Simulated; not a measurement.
# Bi5Sr, revPBE with spin-orbit coupling: a self-consistent calculation at fixed positions

Program: an electronic-structure code (development build), plane waves with its own PAW datasets. The cell is a known structure type with other elements put in, then strained and with its atoms displaced. It was generated, and needn't be a real material.

## Input

Lengths are in Å, energies in eV and positions fractional. Keys for the starting density, mixing and convergence are left out.

```yaml
crystal:
  lattice:
    - [6.545531, 0.005977, -0.03921]
    - [-3.267589, 5.638502, 0.019447]
    - [-0.031705, -0.000147, 5.219478]
  atoms:
    - { symbol: Bi, position: [0.465547, 0.92669, 0.465686] }
    - { symbol: Bi, position: [0.512958, 0.482402, 0.438026] }
    - { symbol: Bi, position: [0.940177, 0.532171, 0.542523] }
    - { symbol: Bi, position: [0.283873, 0.692639, 0.974667] }
    - { symbol: Bi, position: [0.773754, 0.376225, 0.102362] }
    - { symbol: Sr, position: [0.020777, 0.060449, 0.02463] }
kpoints:
  mp_grid: { grid: [3, 3, 4], shift: [0.0, 0.5, 0.0] }
magnetization:
  noncollinear: true
  spin_orbit: true
scf:
  occupations: { method: methfessel_paxton, width: 0.0146 }
hamiltonian:
  pseudopotentials: { kind: paw_fr }
  xc: revpbe
basis:
  ecutwfc: 420
```

## Result

- Free energy: -65793.0379 eV per cell, -10965.5063 eV per atom (its zero depends on the PAW datasets)
- Energy extrapolated to zero smearing: -65793.0378 eV per cell
- Valence electrons: 85
- k-points at the start of the run: 19
- Spin: spinor wavefunctions, with every site's spin moment under 0.01 μB

Electrons near each atom are the smooth valence density's integral over a sphere (radii in Å: Bi 1.40, Sr 1.40). The spheres may overlap, only waves up to 11 Å⁻¹ are summed, and the values aren't ionic charges.

| Atom | Electrons |
|---|---|
| Bi 1 | 12.97 |
| Bi 2 | 13.05 |
| Bi 3 | 13.23 |
| Bi 4 | 13.04 |
| Bi 5 | 13.22 |
| Sr 6 | 7.98 |

Long-wave Fourier components of the smooth valence density, as its integral over the cell times exp(-iG·r), in electrons:

| h k l | d, Å | Re | Im |
|---|---|---|---|
| 1 0 0 | 5.666 | -6.14 | 1.99 |
| 1 -1 0 | 5.657 | -22.9 | -4.91 |
| 0 1 0 | 5.641 | -19.2 | 6.58 |
| 0 0 1 | 5.219 | -5.60 | -10.2 |
| 1 0 -1 | 3.859 | 8.39 | -10.8 |
| 1 -1 -1 | 3.856 | 2.32 | 7.95 |
| 0 1 -1 | 3.831 | 12.0 | -5.83 |
| 0 1 1 | 3.831 | 0.01 | -1.68 |
| 1 0 1 | 3.819 | 20.6 | 1.45 |
| 1 -1 1 | 3.816 | -3.56 | 5.30 |
| 2 -1 0 | 3.273 | 10.4 | -5.92 |
| 1 1 0 | 3.264 | 11.4 | -14.8 |
| 1 -2 0 | 3.258 | 10.6 | 21.0 |
| 2 0 0 | 2.833 | 9.72 | 11.1 |

This state isn't known to be the ground state.
